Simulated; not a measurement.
# Ba2Sb2Li2, PBE: a self-consistent calculation at fixed positions

Program: an electronic-structure code (development build), plane waves with its own PAW datasets. The cell is strained, with displaced atoms. It was generated, and needn't be a real material.

## Input

Lengths are in Å, energies in eV and positions fractional. Keys for the starting density, mixing and convergence are left out.

```yaml
crystal:
  lattice:
    - [5.230758, 0.058577, 0.058224]
    - [-2.56465, 4.270835, -0.043562]
    - [0.107149, -0.030705, 9.0004]
  atoms:
    - { symbol: Ba, position: [0.996724, 0.994841, 0.999121] }
    - { symbol: Ba, position: [0.000255, 0.999942, 0.500823] }
    - { symbol: Sb, position: [0.655318, 0.330733, 0.250819] }
    - { symbol: Sb, position: [0.322155, 0.66087, 0.749246] }
    - { symbol: Li, position: [0.336796, 0.666852, 0.251693] }
    - { symbol: Li, position: [0.680255, 0.341583, 0.745807] }
kpoints:
  mp_grid: { grid: [4, 4, 2], shift: [0.5, 0.0, 0.0] }
magnetization:
  spin_polarized: false
scf:
  occupations: { method: fermi_dirac }
  lower_state_search: "off"
hamiltonian:
  pseudopotentials: { kind: paw }
  xc: pbe
basis:
  ecutwfc: 420
```

## Result

- Free energy: -25283.0733 eV per cell, -4213.8456 eV per atom (its zero depends on the PAW datasets)
- Energy extrapolated to zero smearing: -25283.0722 eV per cell
- Valence electrons: 56
- k-points at the start of the run: 16
- Spin: not polarised

Electrons near each atom are the smooth valence density's integral over a sphere (radii in Å: Ba 1.40, Sb 1.40, Li 1.40). The spheres may overlap, only waves up to 11 Å⁻¹ are summed, and the values aren't ionic charges.

| Atom | Electrons |
|---|---|
| Ba 1 | 7.33 |
| Ba 2 | 7.34 |
| Sb 3 | 13.14 |
| Sb 4 | 13.14 |
| Li 5 | 2.54 |
| Li 6 | 2.54 |

Long-wave Fourier components of the smooth valence density, as the integral over the cell of the density times exp(-iG·r), in electrons:

| h k l | d, Å | Re | Im |
|---|---|---|---|
| 0 0 1 | 8.998 | -0.24 | 0.09 |
| 1 0 0 | 4.514 | -2.16 | -0.62 |
| 0 0 2 | 4.499 | -16.2 | -0.06 |
| 1 -1 0 | 4.422 | -2.18 | -0.53 |
| 0 1 0 | 4.299 | -2.76 | -0.07 |
| 1 0 1 | 4.061 | 15.6 | 1.71 |
| 1 0 -1 | 4.009 | -15.2 | -1.53 |
| 1 -1 1 | 4.006 | -15.5 | -0.92 |
| 1 -1 -1 | 3.933 | 15.4 | 0.88 |
| 0 1 -1 | 3.890 | 15.1 | 0.72 |
| 0 1 1 | 3.868 | -14.9 | -0.34 |
| 1 0 2 | 3.213 | 18.8 | 0.66 |
| 1 -1 2 | 3.191 | 18.7 | 0.34 |
| 1 0 -2 | 3.161 | 18.5 | 0.64 |

This state isn't known to be the ground state.
